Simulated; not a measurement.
# Eu2H2Cl2, PBE: a self-consistent calculation at fixed positions

Program: an electronic-structure code (development build), plane waves with its own PAW datasets. The cell is a known structure type with other elements put in, then strained and with its atoms displaced. It was generated, and needn't be a real material.

## Input

Lengths are in Å, energies in eV and positions fractional. Keys for the starting density, mixing and convergence are left out.

```yaml
crystal:
  lattice:
    - [4.101626, -0.008276, -0.003282]
    - [-0.008276, 4.139644, -0.011689]
    - [-0.005572, -0.019846, 7.055656]
  atoms:
    - { symbol: Eu, position: [0.961502, 0.521493, 0.203656] }
    - { symbol: Eu, position: [0.44801, 0.026588, 0.800594] }
    - { symbol: H, position: [0.999532, 0.053029, 0.989722] }
    - { symbol: H, position: [0.483329, 0.506424, 0.015576] }
    - { symbol: Cl, position: [0.95487, 0.49372, 0.671038] }
    - { symbol: Cl, position: [0.512238, 0.946587, 0.34764] }
kpoints:
  mp_grid: { grid: [5, 4, 3], shift: [0.0, 0.0, 0.5] }
magnetization:
  spin_polarized: false
scf:
  occupations: { method: fermi_dirac }
  lower_state_search: "off"
hamiltonian:
  pseudopotentials: { kind: paw }
  xc: pbe
basis:
  ecutwfc: 420
```

## Result

- Free energy: -19718.4479 eV per cell, -3286.4080 eV per atom (its zero depends on the PAW datasets)
- Energy extrapolated to zero smearing: -19717.5953 eV per cell
- Valence electrons: 50
- k-points at the start of the run: 31
- Spin: not polarised

Electrons near each atom are the smooth valence density's integral over a sphere (radii in Å: Eu 1.40, H 0.66, Cl 1.28). The spheres may overlap, only waves up to 11 Å⁻¹ are summed, and the values aren't ionic charges.

| Atom | Electrons |
|---|---|
| Eu 1 | 14.74 |
| Eu 2 | 14.73 |
| H 3 | 0.65 |
| H 4 | 0.64 |
| Cl 5 | 6.23 |
| Cl 6 | 6.24 |

Long-wave Fourier components of the smooth valence density, as its integral over the cell times exp(-iG·r), in electrons:

| h k l | d, Å | Re | Im |
|---|---|---|---|
| 0 0 1 | 7.056 | 4.46 | 0.23 |
| 0 1 0 | 4.140 | -0.38 | 0.79 |
| 1 0 0 | 4.102 | 0.11 | 0.68 |
| 0 1 -1 | 3.579 | -4.65 | -15.1 |
| 0 1 1 | 3.562 | 4.49 | 12.7 |
| 1 0 -1 | 3.548 | -4.80 | 11.7 |
| 1 0 1 | 3.543 | 5.44 | -14.1 |
| 0 0 2 | 3.528 | -20.1 | 0.86 |
| 1 -1 0 | 2.920 | -22.0 | -7.07 |
| 1 1 0 | 2.908 | -23.7 | -4.64 |
| 1 -1 1 | 2.700 | 2.04 | -2.11 |
| 1 -1 -1 | 2.695 | -2.87 | -2.37 |
| 1 1 -1 | 2.693 | -1.47 | 0.00 |
| 0 1 -2 | 2.692 | 0.46 | -15.6 |

This state isn't known to be the ground state.
